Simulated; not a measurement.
# ReF6Rb2, PBE: a self-consistent calculation at fixed positions

Program: an electronic-structure code (development build), plane waves with its own PAW datasets. The cell is strained, with displaced atoms. It was generated, and needn't be a real material.

## Input

Lengths are in Å, energies in eV and positions fractional. Keys for the starting density, mixing and convergence are left out.

```yaml
crystal:
  lattice:
    - [2.966728, 5.12203, 0.026133]
    - [-2.995145, 5.138437, 0.014794]
    - [0.008926, 0.018602, 4.662692]
  atoms:
    - { symbol: Re, position: [0.984246, 0.010126, 0.002414] }
    - { symbol: F, position: [0.324854, 0.832382, 0.240271] }
    - { symbol: F, position: [0.84241, 0.307614, 0.259397] }
    - { symbol: F, position: [0.824906, 0.854276, 0.226566] }
    - { symbol: F, position: [0.151351, 0.176153, 0.736564] }
    - { symbol: F, position: [0.174506, 0.704764, 0.779947] }
    - { symbol: F, position: [0.702875, 0.145709, 0.774049] }
    - { symbol: Rb, position: [0.310642, 0.352306, 0.33426] }
    - { symbol: Rb, position: [0.657154, 0.687585, 0.698764] }
kpoints:
  mp_grid: { grid: [4, 4, 4], shift: [0.0, 0.0, 0.0] }
magnetization:
  spin_polarized: false
scf:
  occupations: { method: fermi_dirac }
  lower_state_search: "off"
hamiltonian:
  pseudopotentials: { kind: paw }
  xc: pbe
basis:
  ecutwfc: 420
```

## Result

- Free energy: -22256.8438 eV per cell, -2472.9826 eV per atom (its zero depends on the PAW datasets)
- Energy extrapolated to zero smearing: -22256.6506 eV per cell
- Valence electrons: 75
- k-points at the start of the run: 36
- Spin: not polarised

Electrons near each atom are the smooth valence density's integral over a sphere (radii in Å: Re 1.40, F 0.96, Rb 1.40). The spheres may overlap, only waves up to 11 Å⁻¹ are summed, and the values aren't ionic charges.

| Atom | Electrons |
|---|---|
| Re 1 | 14.39 |
| F 2 | 6.70 |
| F 3 | 6.73 |
| F 4 | 6.75 |
| F 5 | 6.70 |
| F 6 | 6.76 |
| F 7 | 6.81 |
| Rb 8 | 7.48 |
| Rb 9 | 7.48 |

Long-wave Fourier components of the smooth valence density, as its integral over the cell times exp(-iG·r), in electrons:

| h k l | d, Å | Re | Im |
|---|---|---|---|
| 0 1 0 | 5.167 | 15.1 | 0.10 |
| 1 0 0 | 5.142 | 13.9 | 1.00 |
| 1 1 0 | 5.130 | 14.5 | -0.35 |
| 0 0 1 | 4.663 | 8.55 | 0.19 |
| 1 0 1 | 3.467 | 12.3 | 2.42 |
| 1 1 1 | 3.464 | 12.1 | 2.19 |
| 0 1 1 | 3.463 | 12.9 | 2.88 |
| 0 1 -1 | 3.460 | 11.2 | 1.30 |
| 1 0 -1 | 3.442 | 9.44 | 2.26 |
| 1 1 -1 | 3.437 | 12.7 | 2.12 |
| 1 -1 0 | 2.981 | 5.52 | 6.85 |
| 1 2 0 | 2.974 | 6.23 | 1.68 |
| 2 1 0 | 2.959 | 5.19 | 0.69 |
| 0 2 0 | 2.584 | -12.6 | 0.90 |

This state isn't known to be the ground state.
